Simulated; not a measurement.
# Cl4Li2, PBE: a self-consistent calculation at fixed positions

Program: an electronic-structure code (development build), plane waves with its own PAW datasets. The cell is disordered. It was generated, and needn't be a real material.

## Input

Lengths are in Å, energies in eV and positions fractional. Keys for the starting density, mixing and convergence are left out.

```yaml
crystal:
  lattice:
    - [5.788882, 1.023749, -0.201977]
    - [0.395148, 4.260223, 1.279032]
    - [0.624706, -3.147533, 5.437618]
  atoms:
    - { symbol: Cl, position: [0.393784, 0.081352, 0.140669] }
    - { symbol: Cl, position: [0.809703, 0.902438, 0.64024] }
    - { symbol: Cl, position: [0.048578, 0.790706, 0.019871] }
    - { symbol: Cl, position: [0.368928, 0.29757, 0.75693] }
    - { symbol: Li, position: [0.728641, 0.437771, 0.09938] }
    - { symbol: Li, position: [0.29334, 0.718268, 0.447234] }
kpoints:
  mp_grid: { grid: [3, 4, 3], shift: [0.5, 0.5, 0.0] }
magnetization:
  spin_polarized: false
scf:
  occupations: { method: fermi_dirac }
  lower_state_search: "off"
hamiltonian:
  pseudopotentials: { kind: paw }
  xc: pbe
basis:
  ecutwfc: 420
```

## Result

- Free energy: -4731.0428 eV per cell, -788.5071 eV per atom (its zero depends on the PAW datasets)
- Energy extrapolated to zero smearing: -4730.9284 eV per cell
- Valence electrons: 34
- k-points at the start of the run: 18
- Spin: not polarised

Electrons near each atom are the smooth valence density's integral over a sphere (radii in Å: Cl 1.28, Li 1.40). The spheres may overlap, only waves up to 11 Å⁻¹ are summed, and the values aren't ionic charges.

| Atom | Electrons |
|---|---|
| Cl 1 | 6.12 |
| Cl 2 | 6.03 |
| Cl 3 | 6.05 |
| Cl 4 | 6.02 |
| Li 5 | 2.19 |
| Li 6 | 2.20 |

Long-wave Fourier components of the smooth valence density, as its integral over the cell times exp(-iG·r), in electrons:

| h k l | d, Å | Re | Im |
|---|---|---|---|
| 0 0 1 | 6.155 | 5.83 | 3.05 |
| 1 0 0 | 5.702 | -1.80 | -4.11 |
| 1 0 1 | 4.261 | -0.86 | -2.17 |
| 0 1 0 | 4.223 | 5.98 | 1.68 |
| 1 0 -1 | 4.109 | 3.11 | -3.73 |
| 0 1 -1 | 3.911 | -1.19 | -0.67 |
| 1 1 0 | 3.879 | -2.68 | 9.88 |
| 1 1 -1 | 3.584 | 6.94 | 0.45 |
| 0 1 1 | 3.169 | 1.14 | -1.66 |
| 0 0 2 | 3.077 | 0.48 | -8.34 |
| 1 -1 0 | 3.054 | 2.71 | -7.31 |
| 1 1 1 | 3.045 | -7.36 | -1.45 |
| 1 -1 1 | 2.957 | -5.19 | -1.60 |
| 2 0 0 | 2.851 | -2.34 | 7.25 |

This state isn't known to be the ground state.
